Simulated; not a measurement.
# Rh12B8Ce4, a composed functional: a self-consistent calculation at fixed positions

Program: an electronic-structure code (development build), plane waves with its own PAW datasets. The cell is disordered. It was generated, and needn't be a real material.

## Input

Lengths are in Å, energies in eV and positions fractional. Keys for the starting density, mixing and convergence are left out.

```yaml
crystal:
  lattice:
    - [6.927737, 1.227168, 0.445727]
    - [0.011762, 7.938852, -0.555709]
    - [0.723012, 0.435424, 6.336638]
  atoms:
    - { symbol: Rh, position: [0.781332, 0.616484, 0.743399] }
    - { symbol: Rh, position: [0.884896, 0.628022, 0.087702] }
    - { symbol: Rh, position: [0.418029, 0.874248, 0.794028] }
    - { symbol: Rh, position: [0.090139, 0.697278, 0.329024] }
    - { symbol: Rh, position: [0.306933, 0.661229, 0.587766] }
    - { symbol: Rh, position: [0.075971, 0.828782, 0.885786] }
    - { symbol: Rh, position: [0.904297, 0.223834, 0.408802] }
    - { symbol: Rh, position: [0.240424, 0.426157, 0.824973] }
    - { symbol: Rh, position: [0.17351, 0.12452, 0.934032] }
    - { symbol: Rh, position: [0.552086, 0.392156, 0.560257] }
    - { symbol: Rh, position: [0.670506, 0.313397, 0.173602] }
    - { symbol: Rh, position: [0.946047, 0.318999, 0.760743] }
    - { symbol: B, position: [0.613765, 0.655559, 0.497874] }
    - { symbol: B, position: [0.404835, 0.177786, 0.667688] }
    - { symbol: B, position: [0.119249, 0.943513, 0.175942] }
    - { symbol: B, position: [0.520559, 0.145854, 0.389509] }
    - { symbol: B, position: [0.788541, 0.482847, 0.355884] }
    - { symbol: B, position: [0.638465, 0.402284, 0.863621] }
    - { symbol: B, position: [0.994837, 0.04744, 0.704275] }
    - { symbol: B, position: [0.623504, 0.191393, 0.771639] }
    - { symbol: Ce, position: [0.257185, 0.33567, 0.25045] }
    - { symbol: Ce, position: [0.759253, 0.925268, 0.523431] }
    - { symbol: Ce, position: [0.679882, 0.973291, 0.04526] }
    - { symbol: Ce, position: [0.479365, 0.645596, 0.118557] }
kpoints:
  mp_grid: { grid: [3, 3, 3], shift: [0.0, 0.5, 0.0] }
magnetization:
  spin_polarized: false
scf:
  occupations: { method: fermi_dirac }
  lower_state_search: "off"
hamiltonian:
  pseudopotentials: { kind: paw }
  xc: { exchange: r2scan, correlation: pbe }
basis:
  ecutwfc: 500
```

## Result

- Free energy: -104582.9613 eV per cell, -4357.6234 eV per atom (its zero depends on the PAW datasets)
- Energy extrapolated to zero smearing: -104582.6403 eV per cell
- Valence electrons: 276
- k-points at the start of the run: 14
- Spin: not polarised

Electrons near each atom are the smooth valence density's integral over a sphere (radii in Å: Rh 1.40, B 1.15, Ce 1.40). The spheres may overlap, only waves up to 11 Å⁻¹ are summed, and the values aren't ionic charges.

| Atom | Electrons |
|---|---|
| Rh 1 | 16.61 |
| Rh 2 | 16.64 |
| Rh 3 | 16.59 |
| Rh 4 | 16.55 |
| Rh 5 | 16.70 |
| Rh 6 | 16.71 |
| Rh 7 | 16.60 |
| Rh 8 | 16.54 |
| Rh 9 | 16.72 |
| Rh 10 | 17.04 |
| Rh 11 | 16.82 |
| Rh 12 | 16.70 |
| B 13 | 3.07 |
| B 14 | 3.02 |
| B 15 | 2.63 |
| B 16 | 3.03 |
| B 17 | 3.12 |
| B 18 | 3.19 |
| B 19 | 2.75 |
| B 20 | 3.01 |
| Ce 21 | 9.50 |
| Ce 22 | 9.68 |
| Ce 23 | 9.58 |
| Ce 24 | 9.61 |

Long-wave Fourier components of the smooth valence density, as its integral over the cell times exp(-iG·r), in electrons:

| h k l | d, Å | Re | Im |
|---|---|---|---|
| 0 1 0 | 7.837 | -32.7 | 2.00 |
| 1 0 0 | 6.822 | 17.1 | 3.94 |
| 0 0 1 | 6.278 | 11.4 | 31.2 |
| 1 1 0 | 5.655 | 19.4 | -3.80 |
| 1 0 1 | 5.126 | 33.5 | -14.6 |
| 0 1 -1 | 4.983 | 22.3 | 4.51 |
| 0 1 1 | 4.821 | 6.30 | 10.0 |
| 1 -1 0 | 4.752 | -10.1 | -9.80 |
| 1 1 1 | 4.508 | -3.10 | -23.6 |
| 1 0 -1 | 4.238 | -5.78 | -6.01 |
| 1 -1 1 | 4.101 | -0.78 | -14.6 |
| 1 1 -1 | 3.951 | -54.7 | 0.62 |
| 0 2 0 | 3.918 | -33.9 | 6.09 |
| 1 2 0 | 3.686 | -21.4 | -18.5 |

This state isn't known to be the ground state.
